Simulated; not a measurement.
# F6KAs2Mo, r2SCAN: a self-consistent calculation at fixed positions

Program: an electronic-structure code (development build), plane waves with its own PAW datasets. The cell is a known structure type with other elements put in, at an estimated volume. It was generated, and needn't be a real material.

## Input

Lengths are in Å, energies in eV and positions fractional. Keys for the starting density, mixing and convergence are left out.

```yaml
crystal:
  lattice:
    - [0.0, 4.34316969, 4.34316969]
    - [4.34316969, 0.0, 4.34316969]
    - [4.34316969, 4.34316969, 0.0]
  atoms:
    - { symbol: F, position: [0.773, 0.227, 0.227] }
    - { symbol: F, position: [0.227, 0.773, 0.227] }
    - { symbol: F, position: [0.227, 0.773, 0.773] }
    - { symbol: F, position: [0.773, 0.227, 0.773] }
    - { symbol: F, position: [0.227, 0.227, 0.773] }
    - { symbol: F, position: [0.773, 0.773, 0.227] }
    - { symbol: K, position: [0.5, 0.5, 0.5] }
    - { symbol: As, position: [0.25, 0.25, 0.25] }
    - { symbol: As, position: [0.75, 0.75, 0.75] }
    - { symbol: Mo, position: [0.0, 0.0, 0.0] }
kpoints:
  mp_grid: { grid: [4, 4, 4], shift: [0.0, 0.0, 0.0] }
magnetization:
  spin_polarized: false
scf:
  occupations: { method: fermi_dirac }
  lower_state_search: "off"
hamiltonian:
  pseudopotentials: { kind: paw }
  xc: r2scan
basis:
  ecutwfc: 500
```

## Result

- Free energy: -21094.1430 eV per cell, -2109.4143 eV per atom (its zero depends on the PAW datasets)
- Energy extrapolated to zero smearing: -21093.9290 eV per cell
- Valence electrons: 95
- k-points at the start of the run: 8
- Spin: not polarised

Electrons near each atom are the smooth valence density's integral over a sphere (radii in Å: F 0.96, K 1.40, As 1.40, Mo 1.40). The spheres may overlap, only waves up to 11 Å⁻¹ are summed, and the values aren't ionic charges.

| Atom | Electrons |
|---|---|
| F 1 | 6.71 |
| F 2 | 6.71 |
| F 3 | 6.71 |
| F 4 | 6.71 |
| F 5 | 6.71 |
| F 6 | 6.71 |
| K 7 | 8.03 |
| As 8 | 13.39 |
| As 9 | 13.39 |
| Mo 10 | 13.00 |

Long-wave Fourier components of the smooth valence density, as its integral over the cell times exp(-iG·r), in electrons:

| h k l | d, Å | Re | Im |
|---|---|---|---|
| 0 0 1 | 5.015 | 9.16 | 0.00 |
| 0 1 0 | 5.015 | 9.16 | 0.00 |
| 1 0 0 | 5.015 | 9.16 | 0.00 |
| 1 1 1 | 5.015 | 9.16 | 0.00 |
| 0 1 1 | 4.343 | 5.52 | 0.00 |
| 1 0 1 | 4.343 | 5.52 | 0.00 |
| 1 1 0 | 4.343 | 5.52 | 0.00 |
| 0 1 -1 | 3.071 | 22.8 | 0.00 |
| 1 0 -1 | 3.071 | 22.8 | 0.00 |
| 1 1 2 | 3.071 | 22.8 | 0.00 |
| 1 2 1 | 3.071 | 22.8 | 0.00 |
| 1 -1 0 | 3.071 | 22.8 | 0.00 |
| 2 1 1 | 3.071 | 22.8 | 0.00 |
| 1 1 -1 | 2.619 | 0.73 | 0.00 |

This state isn't known to be the ground state.
